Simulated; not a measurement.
# N2OC2H8, a composed functional: a self-consistent calculation at fixed positions

Program: an electronic-structure code (development build), plane waves with its own PAW datasets. The system is an isolated atom, molecule or cluster in a periodic box.

## Input

Lengths are in Å, energies in eV and positions fractional. Keys for the starting density, mixing and convergence are left out.

```yaml
crystal:
  lattice:
    - [15.211343, 0.0, 0.0]
    - [0.0, 13.764476, 0.0]
    - [0.0, 0.0, 14.639777]
  atoms:
    - { symbol: "N", position: [0.539635325, 0.497528238, 0.591663727] }
    - { symbol: "N", position: [0.520755606, 0.474824218, 0.491472801] }
    - { symbol: O, position: [0.488250859, 0.562371305, 0.46959685] }
    - { symbol: C, position: [0.607223461, 0.466776571, 0.45244328] }
    - { symbol: C, position: [0.403154953, 0.531411984, 0.429695632] }
    - { symbol: H, position: [0.581719429, 0.561946063, 0.60031403] }
    - { symbol: H, position: [0.485612663, 0.512714635, 0.628754767] }
    - { symbol: H, position: [0.587101278, 0.453774451, 0.38447662] }
    - { symbol: H, position: [0.642704297, 0.521200013, 0.456409011] }
    - { symbol: H, position: [0.641488956, 0.394853215, 0.477041413] }
    - { symbol: H, position: [0.41409014, 0.487581583, 0.371245233] }
    - { symbol: H, position: [0.375581527, 0.605146785, 0.40587738] }
    - { symbol: H, position: [0.357295703, 0.51388465, 0.482524943] }
kpoints:
  mp_grid: { grid: [1, 1, 1], shift: [0.0, 0.0, 0.0] }
magnetization:
  spin_polarized: false
scf:
  occupations: { method: fermi_dirac }
  lower_state_search: "off"
hamiltonian:
  pseudopotentials: { kind: paw }
  xc: { exchange: { pbe: 0.16, slater: 0.84 }, correlation: pbe }
basis:
  ecutwfc: 420
```

## Result

- Free energy: -1887.7947 eV per cell, -145.2150 eV per atom (its zero depends on the PAW datasets)
- Energy extrapolated to zero smearing: -1887.7947 eV per cell
- Valence electrons: 32
- k-points at the start of the run: 1
- Spin: not polarised

Electrons near each atom are the smooth valence density's integral over a sphere (radii in Å: N 1.02, O 0.95, C 1.06, H 0.66). The spheres may overlap, only waves up to 11 Å⁻¹ are summed, and the values aren't ionic charges.

| Atom | Electrons |
|---|---|
| N 1 | 5.29 |
| N 2 | 5.60 |
| O 3 | 5.98 |
| C 4 | 4.91 |
| C 5 | 4.62 |
| H 6 | 0.81 |
| H 7 | 0.97 |
| H 8 | 0.91 |
| H 9 | 1.10 |
| H 10 | 0.75 |
| H 11 | 0.89 |
| H 12 | 0.79 |
| H 13 | 0.88 |

Long-wave Fourier components of the smooth valence density, as its integral over the cell times exp(-iG·r), in electrons:

| h k l | d, Å | Re | Im |
|---|---|---|---|
| 1 0 0 | 15.211 | -27.9 | 2.13 |
| 0 0 1 | 14.640 | -28.7 | -2.60 |
| 0 1 0 | 13.764 | -30.1 | 1.60 |
| 1 0 1 | 10.548 | 23.7 | -0.38 |
| 1 0 -1 | 10.548 | 26.4 | -3.66 |
| 1 1 0 | 10.206 | 28.3 | -3.64 |
| 1 -1 0 | 10.206 | 24.3 | -0.43 |
| 0 1 1 | 10.028 | 27.3 | 0.83 |
| 0 1 -1 | 10.028 | 26.5 | -3.71 |
| 1 1 1 | 8.372 | -24.5 | 1.27 |
| 1 1 -1 | 8.372 | -26.3 | 5.52 |
| 1 -1 1 | 8.372 | -20.2 | -0.21 |
| 1 -1 -1 | 8.372 | -23.4 | 1.11 |
| 2 0 0 | 7.606 | 18.2 | -3.43 |

This state isn't known to be the ground state.
